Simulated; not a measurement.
# Eu4Zn4As6, LDA: a self-consistent calculation at fixed positions

Program: an electronic-structure code (development build), plane waves with its own PAW datasets. The cell is a slab in vacuum. It was generated, and needn't be a real material.

## Input

Lengths are in Å, energies in eV and positions fractional. Keys for the starting density, mixing and convergence are left out.

```yaml
crystal:
  lattice:
    - [8.309203, 0.0, 0.0]
    - [-1.105895, -4.145622, 0.0]
    - [0.0, 0.0, 25.67005115]
  atoms:
    - { symbol: Eu, position: [0.769471, 0.535702, 0.58724502] }
    - { symbol: Eu, position: [0.125029, 0.769119, 0.33441555] }
    - { symbol: Eu, position: [0.676222, 0.533977, 0.44506165] }
    - { symbol: Eu, position: [0.204185, 0.790393, 0.48637308] }
    - { symbol: Zn, position: [0.758868, 0.068631, 0.33952845] }
    - { symbol: Zn, position: [0.107659, 0.25757, 0.58475951] }
    - { symbol: Zn, position: [0.45795, 0.435807, 0.33112517] }
    - { symbol: Zn, position: [0.401937, 0.883647, 0.60074239] }
    - { symbol: As, position: [0.975827, 0.206481, 0.41972225] }
    - { symbol: As, position: [0.903699, 0.177406, 0.4988137] }
    - { symbol: As, position: [0.418229, 0.439276, 0.53276628] }
    - { symbol: As, position: [0.465147, 0.935786, 0.38464922] }
    - { symbol: As, position: [0.083407, 0.714984, 0.63287028] }
    - { symbol: As, position: [0.611274, 0.951955, 0.66887483] }
kpoints:
  mp_grid: { grid: [3, 4, 1], shift: [0.0, 0.5, 0.0] }
magnetization:
  spin_polarized: false
scf:
  occupations: { method: fermi_dirac, width: 0.0296 }
  lower_state_search: "off"
hamiltonian:
  pseudopotentials: { kind: paw }
  xc: lda
efield:
  axis: 3
  dipole_correction: true
basis:
  ecutwfc: 420
```

## Result

- Free energy: -75865.3502 eV per cell, -5418.9536 eV per atom (its zero depends on the PAW datasets)
- Energy extrapolated to zero smearing: -75864.9672 eV per cell
- Valence electrons: 206
- k-points at the start of the run: 6
- Spin: not polarised

Electrons near each atom are the smooth valence density's integral over a sphere (radii in Å: Eu 1.40, Zn 1.40, As 1.40). The spheres may overlap, only waves up to 11 Å⁻¹ are summed, and the values aren't ionic charges.

| Atom | Electrons |
|---|---|
| Eu 1 | 14.71 |
| Eu 2 | 14.67 |
| Eu 3 | 14.73 |
| Eu 4 | 14.71 |
| Zn 5 | 11.03 |
| Zn 6 | 11.27 |
| Zn 7 | 11.10 |
| Zn 8 | 11.20 |
| As 9 | 14.34 |
| As 10 | 14.40 |
| As 11 | 14.06 |
| As 12 | 14.11 |
| As 13 | 14.02 |
| As 14 | 13.75 |

Long-wave Fourier components of the smooth valence density, as its integral over the cell times exp(-iG·r), in electrons:

| h k l | d, Å | Re | Im |
|---|---|---|---|
| 0 0 1 | 25.670 | -158 | -10.3 |
| 0 0 2 | 12.835 | 54.6 | 6.31 |
| 0 0 3 | 8.557 | 27.4 | 8.92 |
| 1 0 0 | 8.028 | 0.26 | 0.35 |
| 1 0 1 | 7.662 | -5.99 | 1.66 |
| 1 0 -1 | 7.662 | -2.86 | -0.54 |
| 1 0 2 | 6.806 | 7.52 | -5.34 |
| 1 0 -2 | 6.806 | 16.2 | 1.03 |
| 0 0 4 | 6.418 | -41.9 | -18.1 |
| 1 0 3 | 5.855 | 1.56 | 5.89 |
| 1 0 -3 | 5.855 | -28.4 | -0.69 |
| 0 0 5 | 5.134 | 8.16 | 8.80 |
| 1 0 4 | 5.013 | -13.6 | 0.87 |
| 1 0 -4 | 5.013 | 26.3 | -4.89 |

This state isn't known to be the ground state.
